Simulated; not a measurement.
# Y2Mn2Bi6, PBE: a self-consistent calculation at fixed positions

Program: an electronic-structure code (development build), plane waves with its own PAW datasets. The cell is a known structure type with other elements put in, then strained and with its atoms displaced. It was generated, and needn't be a real material.

## Input

Lengths are in Å, energies in eV and positions fractional. Keys for the starting density, mixing and convergence are left out.

```yaml
crystal:
  lattice:
    - [2.389148, 3.907595, -0.114077]
    - [-4.962205, 0.106172, 0.122716]
    - [-0.383807, -0.190391, 15.094702]
  atoms:
    - { symbol: "Y", position: [0.952542, 0.90962, 0.995851] }
    - { symbol: "Y", position: [0.02962, 0.005077, 0.509925] }
    - { symbol: Mn, position: [0.668383, 0.326133, 0.238136] }
    - { symbol: Mn, position: [0.354781, 0.670001, 0.755134] }
    - { symbol: Bi, position: [0.026595, 0.011085, 0.253722] }
    - { symbol: Bi, position: [0.012634, 0.012939, 0.744307] }
    - { symbol: Bi, position: [0.672556, 0.350392, 0.089136] }
    - { symbol: Bi, position: [0.343378, 0.637023, 0.588561] }
    - { symbol: Bi, position: [0.614939, 0.289412, 0.399946] }
    - { symbol: Bi, position: [0.321917, 0.649858, 0.910243] }
kpoints:
  mp_grid: { grid: [5, 4, 2], shift: [0.5, 0.0, 0.0] }
magnetization:
  spin_polarized: false
scf:
  occupations: { method: fermi_dirac }
  lower_state_search: "off"
hamiltonian:
  pseudopotentials: { kind: paw }
  xc: pbe
basis:
  ecutwfc: 420
```

## Result

- Free energy: -89868.9066 eV per cell, -8986.8907 eV per atom (its zero depends on the PAW datasets)
- Energy extrapolated to zero smearing: -89868.6512 eV per cell
- Valence electrons: 142
- k-points at the start of the run: 22
- Spin: not polarised

Electrons near each atom are the smooth valence density's integral over a sphere (radii in Å: Y 1.40, Mn 1.40, Bi 1.40). The spheres may overlap, only waves up to 11 Å⁻¹ are summed, and the values aren't ionic charges.

| Atom | Electrons |
|---|---|
| Y 1 | 9.02 |
| Y 2 | 8.95 |
| Mn 3 | 14.90 |
| Mn 4 | 14.69 |
| Bi 5 | 12.85 |
| Bi 6 | 12.85 |
| Bi 7 | 13.20 |
| Bi 8 | 13.08 |
| Bi 9 | 13.04 |
| Bi 10 | 13.16 |

Long-wave Fourier components of the smooth valence density, as its integral over the cell times exp(-iG·r), in electrons:

| h k l | d, Å | Re | Im |
|---|---|---|---|
| 0 0 1 | 15.076 | 1.22 | 0.14 |
| 0 0 2 | 7.538 | -14.1 | -1.43 |
| 0 0 3 | 5.025 | 0.08 | 2.45 |
| 0 1 0 | 4.288 | 0.53 | -0.30 |
| 0 1 1 | 4.156 | -45.6 | 3.35 |
| 1 -1 0 | 4.115 | 5.62 | -2.40 |
| 0 1 -1 | 4.093 | 35.5 | 6.86 |
| 1 -1 -1 | 4.029 | 39.2 | -5.91 |
| 1 0 0 | 3.957 | -2.70 | -2.64 |
| 1 -1 1 | 3.914 | -44.8 | 1.16 |
| 1 0 -1 | 3.853 | -34.8 | 4.53 |
| 1 0 1 | 3.801 | 37.8 | 6.21 |
| 0 1 2 | 3.775 | -5.97 | 8.29 |
| 0 0 4 | 3.769 | 29.1 | -0.62 |

This state isn't known to be the ground state.
